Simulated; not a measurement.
# Ti4C4, r2SCAN: a self-consistent calculation at fixed positions

Program: an electronic-structure code (development build), plane waves with its own PAW datasets. The cell is strained, with displaced atoms. It was generated, and needn't be a real material.

## Input

Lengths are in Å, energies in eV and positions fractional. Keys for the starting density, mixing and convergence are left out.

```yaml
crystal:
  lattice:
    - [-2.201492, 0.037319, 2.279917]
    - [2.19083, -4.479345, 2.194618]
    - [2.222681, 4.585834, 2.375743]
  atoms:
    - { symbol: Ti, position: [0.998955, 0.009915, 0.014485] }
    - { symbol: Ti, position: [0.986893, 0.492402, 0.480935] }
    - { symbol: Ti, position: [0.502396, 0.998878, 0.50129] }
    - { symbol: Ti, position: [0.514431, 0.504088, 0.999149] }
    - { symbol: C, position: [0.016158, 0.257487, 0.764818] }
    - { symbol: C, position: [0.99467, 0.741753, 0.252133] }
    - { symbol: C, position: [0.487159, 0.249738, 0.256044] }
    - { symbol: C, position: [0.488144, 0.757421, 0.756347] }
kpoints:
  mp_grid: { grid: [6, 4, 4], shift: [0.5, 0.0, 0.5] }
magnetization:
  spin_polarized: false
scf:
  occupations: { method: fermi_dirac }
  lower_state_search: "off"
hamiltonian:
  pseudopotentials: { kind: paw }
  xc: r2scan
basis:
  ecutwfc: 500
```

## Result

- Free energy: -11030.8867 eV per cell, -1378.8608 eV per atom (its zero depends on the PAW datasets)
- Energy extrapolated to zero smearing: -11030.8672 eV per cell
- Valence electrons: 64
- k-points at the start of the run: 48
- Spin: not polarised

Electrons near each atom are the smooth valence density's integral over a sphere (radii in Å: Ti 1.40, C 1.06). The spheres may overlap, only waves up to 11 Å⁻¹ are summed, and the values aren't ionic charges.

| Atom | Electrons |
|---|---|
| Ti 1 | 11.13 |
| Ti 2 | 11.13 |
| Ti 3 | 11.07 |
| Ti 4 | 11.15 |
| C 5 | 3.76 |
| C 6 | 3.82 |
| C 7 | 3.85 |
| C 8 | 3.72 |

Long-wave Fourier components of the smooth valence density, as its integral over the cell times exp(-iG·r), in electrons:

| h k l | d, Å | Re | Im |
|---|---|---|---|
| 0 0 1 | 5.280 | 0.32 | -1.96 |
| 0 1 0 | 5.120 | -0.18 | -0.76 |
| 0 1 -1 | 4.530 | -0.01 | -0.52 |
| 0 1 1 | 3.174 | -0.21 | 0.33 |
| 1 0 0 | 3.167 | 0.01 | 0.90 |
| 1 0 1 | 2.767 | 0.59 | -1.56 |
| 0 1 -2 | 2.762 | -0.17 | 2.53 |
| 1 1 0 | 2.712 | -0.63 | -1.92 |
| 0 2 -1 | 2.693 | 0.47 | -0.62 |
| 1 -1 0 | 2.675 | -0.02 | -0.12 |
| 1 0 -1 | 2.667 | -0.11 | 1.46 |
| 0 0 2 | 2.640 | 17.4 | 1.12 |
| 1 -1 1 | 2.623 | 17.5 | 0.39 |
| 1 1 -1 | 2.568 | 17.3 | -0.96 |

This state isn't known to be the ground state.
